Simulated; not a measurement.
# Pr4Re2F8, PBE: a self-consistent calculation at fixed positions

Program: an electronic-structure code (development build), plane waves with its own PAW datasets. The cell is a known structure type with other elements put in, then strained and with its atoms displaced. It was generated, and needn't be a real material.

## Input

Lengths are in Å, energies in eV and positions fractional. Keys for the starting density, mixing and convergence are left out.

```yaml
crystal:
  lattice:
    - [-5.608355, 0.03862, 0.079898]
    - [0.039862, -5.850434, -0.027947]
    - [2.713844, 0.011302, 6.287522]
  atoms:
    - { symbol: Pr, position: [0.370816, 0.024023, 0.713277] }
    - { symbol: Pr, position: [0.857013, 0.481564, 0.715013] }
    - { symbol: Pr, position: [0.659025, 0.996138, 0.27051] }
    - { symbol: Pr, position: [0.139498, 0.497622, 0.271107] }
    - { symbol: Re, position: [0.004982, 0.992032, 0.006873] }
    - { symbol: Re, position: [0.484674, 0.504496, 0.99707] }
    - { symbol: F, position: [0.744023, 0.762692, 0.98423] }
    - { symbol: F, position: [0.76393, 0.258875, 0.054063] }
    - { symbol: F, position: [0.266696, 0.244648, 0.030931] }
    - { symbol: F, position: [0.220562, 0.74972, 0.957712] }
    - { symbol: F, position: [0.175002, 0.921434, 0.358813] }
    - { symbol: F, position: [0.689683, 0.580089, 0.371874] }
    - { symbol: F, position: [0.81772, 0.064334, 0.642698] }
    - { symbol: F, position: [0.335288, 0.431934, 0.658504] }
kpoints:
  mp_grid: { grid: [4, 3, 3], shift: [0.0, 0.0, 0.5] }
magnetization:
  spin_polarized: false
scf:
  occupations: { method: fermi_dirac }
  lower_state_search: "off"
hamiltonian:
  pseudopotentials: { kind: paw }
  xc: pbe
basis:
  ecutwfc: 420
```

## Result

- Free energy: -55934.9027 eV per cell, -3995.3502 eV per atom (its zero depends on the PAW datasets)
- Energy extrapolated to zero smearing: -55934.0207 eV per cell
- Valence electrons: 138
- k-points at the start of the run: 19
- Spin: not polarised

Electrons near each atom are the smooth valence density's integral over a sphere (radii in Å: Pr 1.40, Re 1.40, F 0.96). The spheres may overlap, only waves up to 11 Å⁻¹ are summed, and the values aren't ionic charges.

| Atom | Electrons |
|---|---|
| Pr 1 | 10.55 |
| Pr 2 | 10.56 |
| Pr 3 | 10.57 |
| Pr 4 | 10.54 |
| Re 5 | 14.11 |
| Re 6 | 14.01 |
| F 7 | 6.84 |
| F 8 | 6.80 |
| F 9 | 6.84 |
| F 10 | 6.84 |
| F 11 | 6.72 |
| F 12 | 6.71 |
| F 13 | 6.70 |
| F 14 | 6.72 |

Long-wave Fourier components of the smooth valence density, as its integral over the cell times exp(-iG·r), in electrons:

| h k l | d, Å | Re | Im |
|---|---|---|---|
| 0 0 1 | 6.325 | 27.5 | -0.98 |
| 0 1 0 | 5.850 | 0.40 | -0.73 |
| 1 0 0 | 5.180 | 1.11 | 0.38 |
| 1 0 -1 | 5.072 | -1.15 | 0.48 |
| 0 1 -1 | 4.315 | -5.13 | 1.86 |
| 0 1 1 | 4.275 | 5.33 | -0.56 |
| 1 -1 0 | 3.910 | 11.6 | -0.06 |
| 1 -1 -1 | 3.849 | 9.58 | 1.57 |
| 1 1 0 | 3.847 | 10.5 | 3.39 |
| 1 1 -1 | 3.816 | 10.6 | 3.30 |
| 1 0 1 | 3.417 | 2.39 | -4.80 |
| 1 0 -2 | 3.325 | -2.80 | -0.95 |
| 0 0 2 | 3.163 | 9.21 | -3.75 |
| 1 -1 1 | 2.971 | 17.8 | 0.94 |

This state isn't known to be the ground state.
